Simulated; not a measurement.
# Sn4Pd2La2, PBE: a self-consistent calculation at fixed positions

Program: an electronic-structure code (development build), plane waves with its own PAW datasets. The cell is a known structure type with other elements put in, at an estimated volume. It was generated, and needn't be a real material.

## Input

Lengths are in Å, energies in eV and positions fractional. Keys for the starting density, mixing and convergence are left out.

```yaml
crystal:
  lattice:
    - [4.435222, 0.0, 0.0]
    - [0.0, 4.435222, 0.0]
    - [0.0, 0.0, 9.692859]
  atoms:
    - { symbol: Sn, position: [0.75, 0.25, 0.5] }
    - { symbol: Sn, position: [0.25, 0.75, 0.5] }
    - { symbol: Pd, position: [0.75, 0.25, 0.0] }
    - { symbol: Pd, position: [0.25, 0.75, 0.0] }
    - { symbol: La, position: [0.25, 0.25, 0.2546] }
    - { symbol: La, position: [0.75, 0.75, 0.7454] }
    - { symbol: Sn, position: [0.25, 0.25, 0.6545] }
    - { symbol: Sn, position: [0.75, 0.75, 0.3455] }
kpoints:
  mp_grid: { grid: [4, 4, 2], shift: [0.5, 0.5, 0.0] }
magnetization:
  spin_polarized: false
scf:
  occupations: { method: fermi_dirac }
  lower_state_search: "off"
hamiltonian:
  pseudopotentials: { kind: paw }
  xc: pbe
basis:
  ecutwfc: 420
```

## Result

- Free energy: -50540.3329 eV per cell, -6317.5416 eV per atom (its zero depends on the PAW datasets)
- Energy extrapolated to zero smearing: -50540.2071 eV per cell
- Valence electrons: 114
- k-points at the start of the run: 6
- Spin: not polarised

Electrons near each atom are the smooth valence density's integral over a sphere (radii in Å: Sn 1.40, Pd 1.40, La 1.40). The spheres may overlap, only waves up to 11 Å⁻¹ are summed, and the values aren't ionic charges.

| Atom | Electrons |
|---|---|
| Sn 1 | 12.76 |
| Sn 2 | 12.76 |
| Pd 3 | 17.01 |
| Pd 4 | 17.01 |
| La 5 | 8.29 |
| La 6 | 8.29 |
| Sn 7 | 12.64 |
| Sn 8 | 12.64 |

Long-wave Fourier components of the smooth valence density, as its integral over the cell times exp(-iG·r), in electrons:

| h k l | d, Å | Re | Im |
|---|---|---|---|
| 0 0 1 | 9.693 | -7.15 | 0.00 |
| 0 0 2 | 4.846 | 30.3 | 0.00 |
| 0 1 1 | 4.033 | 4.68 | 0.00 |
| 0 1 -1 | 4.033 | -4.68 | 0.00 |
| 1 0 1 | 4.033 | 4.68 | 0.00 |
| 1 0 -1 | 4.033 | -4.68 | 0.00 |
| 0 1 2 | 3.272 | -15.6 | 0.00 |
| 0 1 -2 | 3.272 | 15.6 | 0.00 |
| 1 0 2 | 3.272 | -15.6 | 0.00 |
| 1 0 -2 | 3.272 | 15.6 | 0.00 |
| 0 0 3 | 3.231 | 25.2 | 0.00 |
| 1 1 0 | 3.136 | 15.4 | 0.00 |
| 1 -1 0 | 3.136 | -15.4 | 0.00 |
| 1 1 1 | 2.984 | 16.3 | 0.00 |

This state isn't known to be the ground state.
